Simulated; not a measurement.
# NaF11Zr2Pd, PBE: a self-consistent calculation at fixed positions

Program: an electronic-structure code (development build), plane waves with its own PAW datasets. The cell matches entry 1538918 of the Crystallography Open Database, at 1.007 times its volume per atom.

## Input

Lengths are in Å, energies in eV and positions fractional. Keys for the starting density, mixing and convergence are left out.

```yaml
crystal:
  lattice:
    - [5.74883, -1.978346, 4.949128]
    - [-0.799541, 5.703496, 0.0]
    - [-2.179429, -1.978346, 4.949128]
  atoms:
    - { symbol: Na, position: [0.0, 0.0, 0.0] }
    - { symbol: F, position: [0.3479, 0.7396, 0.2608] }
    - { symbol: F, position: [0.6521, 0.2604, 0.7392] }
    - { symbol: F, position: [0.5, 0.5, 0.5] }
    - { symbol: F, position: [0.6985, 0.2033, 0.2204] }
    - { symbol: F, position: [0.3015, 0.7967, 0.7796] }
    - { symbol: Zr, position: [0.2313, 0.4993, 0.5007] }
    - { symbol: Zr, position: [0.7687, 0.5007, 0.4993] }
    - { symbol: Pd, position: [0.5, 0.0, 0.0] }
    - { symbol: F, position: [0.9998, 0.3344, 0.3351] }
    - { symbol: F, position: [0.0002, 0.6656, 0.6649] }
    - { symbol: F, position: [0.3011, 0.2207, 0.2026] }
    - { symbol: F, position: [0.6989, 0.7793, 0.7974] }
    - { symbol: F, position: [0.1098, 0.2662, 0.7336] }
    - { symbol: F, position: [0.8902, 0.7338, 0.2664] }
kpoints:
  mp_grid: { grid: [3, 4, 4], shift: [0.0, 0.5, 0.5] }
magnetization:
  spin_polarized: false
scf:
  occupations: { method: fermi_dirac }
  lower_state_search: "off"
hamiltonian:
  pseudopotentials: { kind: paw }
  xc: pbe
basis:
  ecutwfc: 420
```

## Result

- Free energy: -25734.3310 eV per cell, -1715.6221 eV per atom (its zero depends on the PAW datasets)
- Energy extrapolated to zero smearing: -25734.2080 eV per cell
- Valence electrons: 128
- k-points at the start of the run: 24
- Spin: not polarised

Electrons near each atom are the smooth valence density's integral over a sphere (radii in Å: Na 1.40, F 0.96, Zr 1.40, Pd 1.40). The spheres may overlap, only waves up to 11 Å⁻¹ are summed, and the values aren't ionic charges.

| Atom | Electrons |
|---|---|
| Na 1 | 8.34 |
| F 2 | 6.73 |
| F 3 | 6.73 |
| F 4 | 6.77 |
| F 5 | 6.72 |
| F 6 | 6.72 |
| Zr 7 | 10.47 |
| Zr 8 | 10.47 |
| Pd 9 | 16.95 |
| F 10 | 6.77 |
| F 11 | 6.77 |
| F 12 | 6.72 |
| F 13 | 6.72 |
| F 14 | 6.75 |
| F 15 | 6.75 |

Long-wave Fourier components of the smooth valence density, as its integral over the cell times exp(-iG·r), in electrons:

| h k l | d, Å | Re | Im |
|---|---|---|---|
| 1 0 0 | 7.046 | -4.84 | 0.00 |
| 0 1 0 | 5.296 | -3.84 | 0.00 |
| 0 0 1 | 5.295 | -3.86 | 0.00 |
| 1 -1 0 | 4.950 | -13.6 | 0.00 |
| 1 0 1 | 4.949 | -13.7 | 0.00 |
| 1 -1 1 | 4.557 | -6.72 | 0.00 |
| 0 1 -1 | 4.153 | 55.4 | 0.00 |
| 1 1 0 | 3.759 | -8.27 | 0.00 |
| 1 0 -1 | 3.759 | -8.35 | 0.00 |
| 2 -1 1 | 3.566 | 1.88 | 0.00 |
| 2 0 0 | 3.523 | 3.86 | 0.00 |
| 0 1 1 | 3.437 | 35.6 | 0.00 |
| 2 -1 0 | 3.405 | 38.4 | 0.00 |
| 2 0 1 | 3.405 | 38.3 | 0.00 |

This state isn't known to be the ground state.
